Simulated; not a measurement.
# Sb4Pd2Nd2, PBE: a self-consistent calculation at fixed positions

Program: an electronic-structure code (development build), plane waves with its own PAW datasets. The cell is strained, with displaced atoms. It was generated, and needn't be a real material.

## Input

Lengths are in Å, energies in eV and positions fractional. Keys for the starting density, mixing and convergence are left out.

```yaml
crystal:
  lattice:
    - [4.485576, -0.029288, -0.006313]
    - [-0.029288, 4.446989, -0.002168]
    - [-0.013796, -0.004739, 9.777384]
  atoms:
    - { symbol: Sb, position: [0.766157, 0.262354, 0.489204] }
    - { symbol: Sb, position: [0.255506, 0.756108, 0.498037] }
    - { symbol: Pd, position: [0.76819, 0.242736, 0.01689] }
    - { symbol: Pd, position: [0.234735, 0.760631, 0.009451] }
    - { symbol: Nd, position: [0.223517, 0.29102, 0.236939] }
    - { symbol: Nd, position: [0.757271, 0.733732, 0.745623] }
    - { symbol: Sb, position: [0.258741, 0.252976, 0.644461] }
    - { symbol: Sb, position: [0.756068, 0.778709, 0.335029] }
kpoints:
  mp_grid: { grid: [4, 4, 2], shift: [0.5, 0.5, 0.0] }
magnetization:
  spin_polarized: false
scf:
  occupations: { method: fermi_dirac }
  lower_state_search: "off"
hamiltonian:
  pseudopotentials: { kind: paw }
  xc: pbe
basis:
  ecutwfc: 420
```

## Result

- Free energy: -54539.0617 eV per cell, -6817.3827 eV per atom (its zero depends on the PAW datasets)
- Energy extrapolated to zero smearing: -54538.4426 eV per cell
- Valence electrons: 124
- k-points at the start of the run: 16
- Spin: not polarised

Electrons near each atom are the smooth valence density's integral over a sphere (radii in Å: Sb 1.40, Pd 1.40, Nd 1.40). The spheres may overlap, only waves up to 11 Å⁻¹ are summed, and the values aren't ionic charges.

| Atom | Electrons |
|---|---|
| Sb 1 | 13.53 |
| Sb 2 | 13.53 |
| Pd 3 | 17.01 |
| Pd 4 | 17.00 |
| Nd 5 | 11.58 |
| Nd 6 | 11.54 |
| Sb 7 | 13.45 |
| Sb 8 | 13.39 |

Long-wave Fourier components of the smooth valence density, as its integral over the cell times exp(-iG·r), in electrons:

| h k l | d, Å | Re | Im |
|---|---|---|---|
| 0 0 1 | 9.777 | -8.92 | -4.98 |
| 0 0 2 | 4.889 | 25.0 | -6.46 |
| 1 0 0 | 4.485 | 5.73 | 0.03 |
| 0 1 0 | 4.447 | -0.39 | 0.08 |
| 1 0 -1 | 4.081 | 0.84 | 2.41 |
| 1 0 1 | 4.072 | 4.14 | -2.08 |
| 0 1 -1 | 4.049 | 1.76 | 0.84 |
| 0 1 1 | 4.046 | 0.23 | -0.30 |
| 1 0 -2 | 3.310 | 19.8 | -3.10 |
| 1 0 2 | 3.300 | -16.5 | -2.46 |
| 0 1 -2 | 3.291 | 20.9 | -3.86 |
| 0 1 2 | 3.288 | -15.3 | -0.47 |
| 0 0 3 | 3.259 | 22.4 | -4.96 |
| 1 -1 0 | 3.179 | -10.8 | 3.02 |

This state isn't known to be the ground state.
